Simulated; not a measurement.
# GaMo4F8, PBE: a self-consistent calculation at fixed positions

Program: an electronic-structure code (development build), plane waves with its own PAW datasets. The cell is a known structure type with other elements put in, at an estimated volume. It was generated, and needn't be a real material.

## Input

Lengths are in Å, energies in eV and positions fractional. Keys for the starting density, mixing and convergence are left out.

```yaml
crystal:
  lattice:
    - [3.02351, 5.236866, 0.0]
    - [-3.02351, 5.236866, 0.0]
    - [0.0, -3.491244, 4.975294]
  atoms:
    - { symbol: Ga, position: [0.0, 0.0, 0.0] }
    - { symbol: Mo, position: [0.3944, 0.3944, 0.6003] }
    - { symbol: Mo, position: [0.8115, 0.3944, 0.6003] }
    - { symbol: Mo, position: [0.3944, 0.8115, 0.6003] }
    - { symbol: F, position: [0.1384, 0.1384, 0.4152] }
    - { symbol: F, position: [0.1344, 0.1344, 0.8551] }
    - { symbol: F, position: [0.5863, 0.1344, 0.8551] }
    - { symbol: F, position: [0.1344, 0.5863, 0.8551] }
    - { symbol: Mo, position: [0.3903, 0.3903, 0.1709] }
    - { symbol: F, position: [0.6245, 0.6245, 0.3677] }
    - { symbol: F, position: [0.1187, 0.6245, 0.3677] }
    - { symbol: F, position: [0.6245, 0.1187, 0.3677] }
    - { symbol: F, position: [0.6285, 0.6285, 0.8855] }
kpoints:
  mp_grid: { grid: [4, 4, 4], shift: [0.0, 0.0, 0.5] }
magnetization:
  spin_polarized: false
scf:
  occupations: { method: fermi_dirac }
  lower_state_search: "off"
hamiltonian:
  pseudopotentials: { kind: paw }
  xc: pbe
basis:
  ecutwfc: 420
```

## Result

- Free energy: -30061.3317 eV per cell, -2312.4101 eV per atom (its zero depends on the PAW datasets)
- Energy extrapolated to zero smearing: -30061.1177 eV per cell
- Valence electrons: 125
- k-points at the start of the run: 10
- Spin: not polarised

Electrons near each atom are the smooth valence density's integral over a sphere (radii in Å: Ga 1.40, Mo 1.40, F 0.96). The spheres may overlap, only waves up to 11 Å⁻¹ are summed, and the values aren't ionic charges.

| Atom | Electrons |
|---|---|
| Ga 1 | 12.17 |
| Mo 2 | 13.29 |
| Mo 3 | 13.29 |
| Mo 4 | 13.29 |
| F 5 | 6.76 |
| F 6 | 6.76 |
| F 7 | 6.76 |
| F 8 | 6.76 |
| Mo 9 | 13.23 |
| F 10 | 6.85 |
| F 11 | 6.85 |
| F 12 | 6.85 |
| F 13 | 6.82 |

Long-wave Fourier components of the smooth valence density, as its integral over the cell times exp(-iG·r), in electrons:

| h k l | d, Å | Re | Im |
|---|---|---|---|
| 0 0 1 | 4.975 | -12.3 | 11.6 |
| 0 1 0 | 4.941 | -12.3 | -12.0 |
| 1 0 0 | 4.941 | -12.3 | -12.0 |
| 1 1 -1 | 4.941 | -12.3 | 12.0 |
| 0 1 -1 | 4.287 | 16.0 | -0.20 |
| 1 1 0 | 4.287 | 16.0 | 0.20 |
| 1 0 -1 | 4.287 | 16.0 | -0.20 |
| 0 1 1 | 3.039 | 11.8 | 0.42 |
| 1 0 1 | 3.039 | 11.8 | 0.42 |
| 1 1 -2 | 3.039 | 11.8 | -0.42 |
| 1 2 -1 | 3.023 | 12.0 | 0.00 |
| 1 -1 0 | 3.023 | 12.0 | 0.00 |
| 2 1 -1 | 3.023 | 12.0 | 0.00 |
| 0 1 -2 | 2.593 | 13.9 | -8.92 |

This state isn't known to be the ground state.
